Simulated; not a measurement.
# Al4Ti2, PBE: a self-consistent calculation at fixed positions

Program: an electronic-structure code (development build), plane waves with its own PAW datasets. The cell is strained, with displaced atoms. It was generated, and needn't be a real material.

## Input

Lengths are in Å, energies in eV and positions fractional. Keys for the starting density, mixing and convergence are left out.

```yaml
crystal:
  lattice:
    - [-0.127364, 4.040538, -0.035741]
    - [6.162203, -2.214808, 0.219068]
    - [-0.134133, 0.036394, -4.07024]
  atoms:
    - { symbol: Al, position: [0.013181, 0.9827, 0.007293] }
    - { symbol: Al, position: [0.161658, 0.339649, 0.529899] }
    - { symbol: Al, position: [0.884707, 0.664447, 0.484529] }
    - { symbol: Ti, position: [0.354672, 0.71363, 0.008719] }
    - { symbol: Ti, position: [0.666204, 0.290428, 0.027874] }
    - { symbol: Al, position: [0.518307, 0.003298, 0.494427] }
kpoints:
  mp_grid: { grid: [5, 3, 5], shift: [0.0, 0.5, 0.5] }
magnetization:
  spin_polarized: false
scf:
  occupations: { method: fermi_dirac, width: 0.0532 }
  lower_state_search: "off"
hamiltonian:
  pseudopotentials: { kind: paw }
  xc: pbe
basis:
  ecutwfc: 420
```

## Result

- Free energy: -7151.1582 eV per cell, -1191.8597 eV per atom (its zero depends on the PAW datasets)
- Energy extrapolated to zero smearing: -7151.1458 eV per cell
- Valence electrons: 36
- k-points at the start of the run: 38
- Spin: not polarised

Electrons near each atom are the smooth valence density's integral over a sphere (radii in Å: Al 1.40, Ti 1.40). The spheres may overlap, only waves up to 11 Å⁻¹ are summed, and the values aren't ionic charges.

| Atom | Electrons |
|---|---|
| Al 1 | 2.34 |
| Al 2 | 2.14 |
| Al 3 | 2.20 |
| Ti 4 | 10.98 |
| Ti 5 | 10.88 |
| Al 6 | 2.36 |

Long-wave Fourier components of the smooth valence density, as its integral over the cell times exp(-iG·r), in electrons:

| h k l | d, Å | Re | Im |
|---|---|---|---|
| 0 1 0 | 6.080 | -3.03 | 0.28 |
| 0 0 1 | 4.063 | 15.3 | -2.07 |
| 1 -1 0 | 3.902 | -11.1 | 0.42 |
| 1 0 0 | 3.759 | -8.15 | 0.43 |
| 0 1 -1 | 3.485 | -2.21 | -0.07 |
| 0 1 1 | 3.281 | -3.59 | 0.58 |
| 0 2 0 | 3.040 | -12.4 | 0.47 |
| 1 -2 0 | 2.953 | 11.6 | -0.49 |
| 1 -1 1 | 2.865 | -9.43 | 1.64 |
| 1 1 0 | 2.774 | 12.0 | -0.81 |
| 1 0 -1 | 2.768 | -8.01 | -0.45 |
| 1 -1 -1 | 2.767 | -7.90 | -0.63 |
| 1 0 1 | 2.751 | -6.40 | 1.21 |
| 0 2 -1 | 2.514 | -11.1 | -0.95 |

This state isn't known to be the ground state.
